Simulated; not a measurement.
# Cs2H6B6, PBEsol: a self-consistent calculation at fixed positions

Program: an electronic-structure code (development build), plane waves with its own PAW datasets. The cell is a known structure type with other elements put in, at an estimated volume, with no exact symmetry. It was generated, and needn't be a real material.

## Input

Lengths are in Å, energies in eV and positions fractional. Keys for the starting density, mixing and convergence are left out.

```yaml
crystal:
  lattice:
    - [0.07140741, 4.57564657, 4.81315099]
    - [4.70016473, 0.08625527, 4.79830312]
    - [4.83555663, 4.69619061, -0.04913662]
  atoms:
    - { symbol: Cs, position: [0.241367, 0.259155, 0.239497] }
    - { symbol: Cs, position: [0.754543, 0.767427, 0.718407] }
    - { symbol: H, position: [0.782688, 0.240268, 0.24116] }
    - { symbol: H, position: [0.224649, 0.756997, 0.253569] }
    - { symbol: H, position: [0.225189, 0.755134, 0.771145] }
    - { symbol: H, position: [0.747878, 0.256673, 0.761151] }
    - { symbol: H, position: [0.253605, 0.228068, 0.754591] }
    - { symbol: H, position: [0.760914, 0.742008, 0.257004] }
    - { symbol: B, position: [0.868953, 0.12896, 0.128096] }
    - { symbol: B, position: [0.131432, 0.889046, 0.095098] }
    - { symbol: B, position: [0.103199, 0.882863, 0.882849] }
    - { symbol: B, position: [0.897639, 0.10704, 0.883796] }
    - { symbol: B, position: [0.100515, 0.124648, 0.865939] }
    - { symbol: B, position: [0.863582, 0.882483, 0.130657] }
kpoints:
  mp_grid: { grid: [4, 4, 3], shift: [0.0, 0.0, 0.5] }
magnetization:
  spin_polarized: false
scf:
  occupations: { method: fermi_dirac }
  lower_state_search: "off"
hamiltonian:
  pseudopotentials: { kind: paw }
  xc: pbesol
basis:
  ecutwfc: 420
```

## Result

- Free energy: -12181.1643 eV per cell, -870.0832 eV per atom (its zero depends on the PAW datasets)
- Energy extrapolated to zero smearing: -12181.1643 eV per cell
- Valence electrons: 42
- k-points at the start of the run: 26
- Spin: not polarised

Electrons near each atom are the smooth valence density's integral over a sphere (radii in Å: Cs 1.40, H 0.66, B 1.15). The spheres may overlap, only waves up to 11 Å⁻¹ are summed, and the values aren't ionic charges.

| Atom | Electrons |
|---|---|
| Cs 1 | 6.68 |
| Cs 2 | 6.68 |
| H 3 | 0.87 |
| H 4 | 0.78 |
| H 5 | 0.82 |
| H 6 | 0.74 |
| H 7 | 0.73 |
| H 8 | 0.78 |
| B 9 | 3.98 |
| B 10 | 4.13 |
| B 11 | 4.48 |
| B 12 | 4.65 |
| B 13 | 4.36 |
| B 14 | 3.87 |

Long-wave Fourier components of the smooth valence density, as its integral over the cell times exp(-iG·r), in electrons:

| h k l | d, Å | Re | Im |
|---|---|---|---|
| 0 0 1 | 5.564 | 10.2 | 0.06 |
| 1 1 1 | 5.489 | 11.2 | 0.41 |
| 1 0 0 | 5.372 | 11.7 | 0.39 |
| 0 1 0 | 5.351 | 11.2 | -0.19 |
| 1 1 0 | 4.830 | 0.10 | 0.67 |
| 0 1 1 | 4.728 | -0.05 | -0.24 |
| 1 0 1 | 4.589 | 0.58 | -1.11 |
| 1 0 -1 | 3.401 | 9.60 | -1.32 |
| 1 1 2 | 3.369 | 9.63 | 2.04 |
| 1 2 1 | 3.357 | 9.72 | -0.30 |
| 0 1 -1 | 3.338 | 9.62 | -1.72 |
| 2 1 1 | 3.316 | 9.89 | 0.77 |
| 1 -1 0 | 3.223 | 9.21 | 0.76 |
| 1 1 -1 | 2.922 | 3.34 | -0.56 |

This state isn't known to be the ground state.
